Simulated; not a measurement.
# Si2Zn2N2O2, a composed functional: a self-consistent calculation at fixed positions

Program: an electronic-structure code (development build), plane waves with its own PAW datasets. The cell is a known structure type with other elements put in, at an estimated volume. It was generated, and needn't be a real material.

## Input

Lengths are in Å, energies in eV and positions fractional. Keys for the starting density, mixing and convergence are left out.

```yaml
crystal:
  lattice:
    - [3.279252, 0.0, 0.0]
    - [1.639626, -5.31965, 0.0]
    - [0.0, 0.0, -5.063436]
  atoms:
    - { symbol: Si, position: [0.39205, 0.2159, 0.75] }
    - { symbol: Si, position: [0.60795, 0.7841, 0.25] }
    - { symbol: Zn, position: [0.09778, 0.80444, 0.75] }
    - { symbol: Zn, position: [0.90222, 0.19556, 0.25] }
    - { symbol: "N", position: [0.69394, 0.61212, 0.75] }
    - { symbol: "N", position: [0.30606, 0.38788, 0.25] }
    - { symbol: O, position: [0.0, 0.0, 0.0] }
    - { symbol: O, position: [0.0, 0.0, 0.5] }
kpoints:
  mp_grid: { grid: [6, 4, 4], shift: [0.0, 0.5, 0.5] }
magnetization:
  spin_polarized: false
scf:
  occupations: { method: cold, width: 0.0495 }
  lower_state_search: "off"
hamiltonian:
  pseudopotentials: { kind: paw }
  xc: { exchange: b88, correlation: pbe }
basis:
  ecutwfc: 420
```

## Result

- Free energy: -9827.3837 eV per cell, -1228.4230 eV per atom (its zero depends on the PAW datasets)
- Energy extrapolated to zero smearing: -9827.3829 eV per cell
- Valence electrons: 54
- k-points at the start of the run: 24
- Spin: not polarised

Electrons near each atom are the smooth valence density's integral over a sphere (radii in Å: Si 1.40, Zn 1.40, N 1.02, O 0.95). The spheres may overlap, only waves up to 11 Å⁻¹ are summed, and the values aren't ionic charges.

| Atom | Electrons |
|---|---|
| Si 1 | 2.77 |
| Si 2 | 2.77 |
| Zn 3 | 13.95 |
| Zn 4 | 13.95 |
| N 5 | 4.63 |
| N 6 | 4.63 |
| O 7 | 5.99 |
| O 8 | 5.99 |

Long-wave Fourier components of the smooth valence density, as its integral over the cell times exp(-iG·r), in electrons:

| h k l | d, Å | Re | Im |
|---|---|---|---|
| 0 1 0 | 5.320 | 12.1 | 0.00 |
| 0 1 1 | 3.668 | -19.5 | 0.00 |
| 0 1 -1 | 3.668 | 19.5 | 0.00 |
| 1 0 0 | 3.134 | 19.1 | 0.00 |
| 1 1 0 | 3.134 | 19.1 | 0.00 |
| 1 0 1 | 2.665 | 4.15 | 0.00 |
| 1 0 -1 | 2.665 | -4.15 | 0.00 |
| 1 1 1 | 2.665 | -4.14 | 0.00 |
| 1 1 -1 | 2.665 | 4.14 | 0.00 |
| 0 2 0 | 2.660 | -4.05 | 0.00 |
| 0 0 2 | 2.532 | -14.0 | 0.00 |
| 1 -1 0 | 2.408 | 8.57 | 0.00 |
| 1 2 0 | 2.408 | 8.57 | 0.00 |
| 0 2 1 | 2.355 | -3.75 | 0.00 |

This state isn't known to be the ground state.
